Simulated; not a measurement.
# Nb2S2C, r2SCANh: a self-consistent calculation at fixed positions

Program: an electronic-structure code (development build), plane waves with its own PAW datasets. The cell is strained, with displaced atoms. It was generated, and needn't be a real material.

## Input

Lengths are in Å, energies in eV and positions fractional. Keys for the starting density, mixing and convergence are left out.

```yaml
crystal:
  lattice:
    - [1.631944, 2.787799, -0.004068]
    - [-1.593396, 2.765543, 0.021766]
    - [-0.079828, -1.824621, 8.424001]
  atoms:
    - { symbol: Nb, position: [0.388037, 0.365061, 0.131507], spin: 1.0 }
    - { symbol: Nb, position: [0.611794, 0.642759, 0.876102], spin: -1.0 }
    - { symbol: S, position: [0.238268, 0.237993, 0.689299] }
    - { symbol: S, position: [0.788024, 0.754775, 0.313972] }
    - { symbol: C, position: [0.985325, 0.027425, 0.999553] }
kpoints:
  mp_grid: { grid: [4, 4, 1], shift: [0, 0, 0] }
magnetization:
  spin_polarized: true
scf:
  occupations: { method: fermi_dirac, width: 0.0552 }
hamiltonian:
  pseudopotentials: { kind: paw }
  xc: r2scanh
basis:
  ecutwfc: 500
```

## Result

The hybrid ran on the mesh above. Its free energy and density were then corrected to a 6×6×2 mesh, by adding the change that an r2SCAN run showed between the two meshes.

- Free energy: -11193.8528 eV per cell, -2238.7706 eV per atom (its zero depends on the PAW datasets)
- Valence electrons: 42
- k-points at the start of the run: 10
- Spin: collinear
- Total spin moment of the cell: about 0.1 μB

Electrons near each atom are the smooth valence density's integral over a sphere (radii in Å: Nb 1.40, S 1.32, C 1.06). The spheres may overlap, only waves up to 11 Å⁻¹ are summed, and the values aren't ionic charges. The spin moments are the program's own, from other spheres that don't overlap.

| Atom | Electrons | Spin moment, μB |
|---|---|---|
| Nb 1 | 11.92 | 0.01 |
| Nb 2 | 11.96 | 0.02 |
| S 3 | 5.53 | 0.01 |
| S 4 | 5.57 | 0.01 |
| C 5 | 4.28 | 0.01 |

Long-wave Fourier components of the smooth valence density, as the integral over the cell of the density times exp(-iG·r), in electrons:

| h k l | d, Å | Re | Im |
|---|---|---|---|
| 0 0 1 | 8.429 | 16.0 | -0.34 |
| 0 0 2 | 4.215 | -3.05 | 0.16 |
| 0 0 3 | 2.810 | -2.74 | 0.55 |
| 1 0 0 | 2.785 | -6.55 | 0.16 |
| 0 1 0 | 2.760 | -5.47 | -0.18 |
| 1 1 -1 | 2.758 | -5.85 | -0.24 |
| 1 0 -1 | 2.745 | -2.99 | 0.50 |
| 1 1 0 | 2.716 | -2.19 | 0.08 |
| 0 1 -1 | 2.698 | -0.73 | -0.52 |
| 0 1 1 | 2.555 | -5.58 | 0.23 |
| 1 0 1 | 2.554 | -5.74 | 0.15 |
| 1 1 -2 | 2.536 | -5.79 | -0.57 |
| 1 0 -2 | 2.465 | 10.9 | 0.40 |
| 1 1 1 | 2.441 | 11.1 | -0.62 |

This state isn't known to be the ground state. The atoms' spin moments are those before the correction to the finer mesh.
